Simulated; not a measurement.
# K2Sb2O4, PBE: a self-consistent calculation at fixed positions

Program: an electronic-structure code (development build), plane waves with its own PAW datasets. The cell is a known structure type with other elements put in, at an estimated volume. It was generated, and needn't be a real material.

## Input

Lengths are in Å, energies in eV and positions fractional. Keys for the starting density, mixing and convergence are left out.

```yaml
crystal:
  lattice:
    - [3.851133, 4.644954, 0.0]
    - [3.851133, -4.644954, 0.0]
    - [2.801241, 0.0, -4.500383]
  atoms:
    - { symbol: K, position: [0.64782, 0.35218, 0.75] }
    - { symbol: K, position: [0.35218, 0.64782, 0.25] }
    - { symbol: Sb, position: [0.08025, 0.91975, 0.75] }
    - { symbol: Sb, position: [0.91975, 0.08025, 0.25] }
    - { symbol: O, position: [0.7868, 0.8742, 0.7015] }
    - { symbol: O, position: [0.1258, 0.2132, 0.7985] }
    - { symbol: O, position: [0.2132, 0.1258, 0.2985] }
    - { symbol: O, position: [0.8742, 0.7868, 0.2015] }
kpoints:
  mp_grid: { grid: [4, 4, 4], shift: [0.0, 0.0, 0.0] }
magnetization:
  spin_polarized: false
scf:
  occupations: { method: fermi_dirac, width: 0.0178 }
  lower_state_search: "off"
hamiltonian:
  pseudopotentials: { kind: paw }
  xc: pbe
basis:
  ecutwfc: 420
```

## Result

- Free energy: -18314.9432 eV per cell, -2289.3679 eV per atom (its zero depends on the PAW datasets)
- Energy extrapolated to zero smearing: -18314.9432 eV per cell
- Valence electrons: 72
- k-points at the start of the run: 24
- Spin: not polarised

Electrons near each atom are the smooth valence density's integral over a sphere (radii in Å: K 1.40, Sb 1.40, O 0.95). The spheres may overlap, only waves up to 11 Å⁻¹ are summed, and the values aren't ionic charges.

| Atom | Electrons |
|---|---|
| K 1 | 7.82 |
| K 2 | 7.82 |
| Sb 3 | 14.01 |
| Sb 4 | 14.01 |
| O 5 | 5.82 |
| O 6 | 5.82 |
| O 7 | 5.82 |
| O 8 | 5.82 |

Long-wave Fourier components of the smooth valence density, as its integral over the cell times exp(-iG·r), in electrons:

| h k l | d, Å | Re | Im |
|---|---|---|---|
| 0 1 0 | 5.347 | 23.2 | 0.00 |
| 1 0 0 | 5.347 | 23.2 | 0.00 |
| 1 -1 0 | 4.645 | 26.8 | 0.00 |
| 0 1 1 | 4.544 | 0.65 | 0.00 |
| 1 0 1 | 4.544 | -0.65 | 0.00 |
| 1 1 0 | 3.269 | 19.5 | 0.00 |
| 1 -1 1 | 3.232 | 16.7 | 0.00 |
| 1 -1 -1 | 3.232 | -16.7 | 0.00 |
| 0 2 1 | 2.918 | -31.3 | 0.00 |
| 2 0 1 | 2.918 | 31.3 | 0.00 |
| 0 1 -1 | 2.884 | -2.74 | 0.00 |
| 1 0 -1 | 2.884 | 2.74 | 0.00 |
| 1 -2 0 | 2.799 | 15.1 | 0.00 |
| 2 -1 0 | 2.799 | 15.1 | 0.00 |

This state isn't known to be the ground state.
